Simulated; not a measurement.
# Ni2F4, PBEsol +U: a self-consistent calculation at fixed positions

Program: an electronic-structure code (development build), plane waves with its own PAW datasets. The cell is a known structure type with other elements put in, at an estimated volume. It was generated, and needn't be a real material.

## Input

Lengths are in Å, energies in eV and positions fractional. Keys for the starting density, mixing and convergence are left out.

```yaml
crystal:
  lattice:
    - [4.64695259, 0.0, 0.0]
    - [0.0, 4.64695259, 0.0]
    - [0.0, 0.0, 3.14699422]
  atoms:
    - { symbol: Ni, position: [0.0, 0.0, 0.0], spin: 2.0 }
    - { symbol: Ni, position: [0.5, 0.5, 0.5], spin: 2.0 }
    - { symbol: F, position: [0.306, 0.306, 0.0], spin: 0.0 }
    - { symbol: F, position: [0.194, 0.806, 0.5], spin: 0.0 }
    - { symbol: F, position: [0.694, 0.694, 0.0], spin: 0.0 }
    - { symbol: F, position: [0.806, 0.194, 0.5], spin: 0.0 }
kpoints:
  mp_grid: { grid: [4, 4, 6], shift: [0.0, 0.0, 0.0] }
magnetization:
  spin_polarized: true
scf:
  occupations: { method: tetrahedron }
hamiltonian:
  pseudopotentials: { kind: paw }
  xc: pbesol
  hubbard:
    projectors: all-electron-ortho-atomic
    sites: [{ species: Ni, l: d, u_eff: 6.76 }]
    double_counting: amf
basis:
  ecutwfc: 420
```

## Result

- Free energy: -14817.3551 eV per cell, -2469.5592 eV per atom (its zero depends on the PAW datasets)
- Valence electrons: 64
- k-points at the start of the run: 24
- Spin: collinear, with every site's spin moment under 0.01 μB

Electrons near each atom are the smooth valence density's integral over a sphere (radii in Å: Ni 1.38, F 0.96). The spheres may overlap, only waves up to 11 Å⁻¹ are summed, and the values aren't ionic charges.

| Atom | Electrons |
|---|---|
| Ni 1 | 17.44 |
| Ni 2 | 17.44 |
| F 3 | 6.74 |
| F 4 | 6.74 |
| F 5 | 6.74 |
| F 6 | 6.74 |

Long-wave Fourier components of the smooth valence density, as its integral over the cell times exp(-iG·r), in electrons:

| h k l | d, Å | Re | Im |
|---|---|---|---|
| 1 1 0 | 3.286 | 30.4 | 0.00 |
| 1 -1 0 | 3.286 | 30.4 | 0.00 |
| 0 1 1 | 2.606 | 18.0 | 0.00 |
| 0 1 -1 | 2.606 | 18.0 | 0.00 |
| 1 0 1 | 2.606 | 18.0 | 0.00 |
| 1 0 -1 | 2.606 | 18.0 | 0.00 |
| 0 2 0 | 2.324 | 9.33 | 0.00 |
| 2 0 0 | 2.324 | 9.33 | 0.00 |
| 1 1 1 | 2.273 | -15.9 | 0.00 |
| 1 1 -1 | 2.273 | -15.9 | 0.00 |
| 1 -1 1 | 2.273 | 15.9 | 0.00 |
| 1 -1 -1 | 2.273 | 15.9 | 0.00 |
| 1 2 0 | 2.078 | 10.1 | 0.00 |
| 1 -2 0 | 2.078 | -10.1 | 0.00 |

This state isn't known to be the ground state.
